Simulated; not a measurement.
# Er2Ir4, PBE: a self-consistent calculation at fixed positions

Program: an electronic-structure code (development build), plane waves with its own PAW datasets. The cell is a slab in vacuum. It was generated, and needn't be a real material.

## Input

Lengths are in Å, energies in eV and positions fractional. Keys for the starting density, mixing and convergence are left out.

```yaml
crystal:
  lattice:
    - [7.498953, 0.0, 0.0]
    - [0.096997, 5.30902, 0.0]
    - [0.0, 0.0, 12.184973]
  atoms:
    - { symbol: Er, position: [0.371711, 0.379596, 0.170551] }
    - { symbol: Er, position: [0.638764, 0.865632, 0.173552] }
    - { symbol: Ir, position: [0.016983, 0.634887, 0.160874] }
    - { symbol: Ir, position: [0.263018, 0.878793, 0.066162] }
    - { symbol: Ir, position: [0.747037, 0.389636, 0.048596] }
    - { symbol: Ir, position: [0.010046, 0.120456, 0.159728] }
kpoints:
  mp_grid: { grid: [3, 4, 1], shift: [0.0, 0.0, 0.0] }
magnetization:
  spin_polarized: false
scf:
  occupations: { method: fermi_dirac }
  lower_state_search: "off"
hamiltonian:
  pseudopotentials: { kind: paw }
  xc: pbe
basis:
  ecutwfc: 420
```

## Result

- Free energy: -71906.2571 eV per cell, -11984.3762 eV per atom (its zero depends on the PAW datasets)
- Energy extrapolated to zero smearing: -71905.5653 eV per cell
- Valence electrons: 112
- k-points at the start of the run: 7
- Spin: not polarised

Electrons near each atom are the smooth valence density's integral over a sphere (radii in Å: Er 1.40, Ir 1.40). The spheres may overlap, only waves up to 11 Å⁻¹ are summed, and the values aren't ionic charges.

| Atom | Electrons |
|---|---|
| Er 1 | 19.98 |
| Er 2 | 19.95 |
| Ir 3 | 15.81 |
| Ir 4 | 15.79 |
| Ir 5 | 15.60 |
| Ir 6 | 15.79 |

Long-wave Fourier components of the smooth valence density, as its integral over the cell times exp(-iG·r), in electrons:

| h k l | d, Å | Re | Im |
|---|---|---|---|
| 0 0 1 | 12.185 | 68.4 | -76.8 |
| 1 0 0 | 7.498 | 2.76 | -1.72 |
| 1 0 1 | 6.386 | -0.72 | -2.34 |
| 1 0 -1 | 6.386 | 4.90 | 1.26 |
| 0 0 2 | 6.093 | -12.2 | -78.7 |
| 0 1 0 | 5.309 | -0.90 | 2.77 |
| 0 1 1 | 4.867 | 1.84 | 0.37 |
| 0 1 -1 | 4.867 | -4.27 | 1.66 |
| 1 0 2 | 4.728 | -3.07 | -0.69 |
| 1 0 -2 | 4.728 | 4.63 | 5.07 |
| 1 1 0 | 4.371 | 0.73 | -0.91 |
| 1 -1 0 | 4.296 | 2.57 | -1.07 |
| 1 1 1 | 4.114 | 17.3 | -0.91 |
| 1 1 -1 | 4.114 | -1.46 | -17.2 |

This state isn't known to be the ground state.
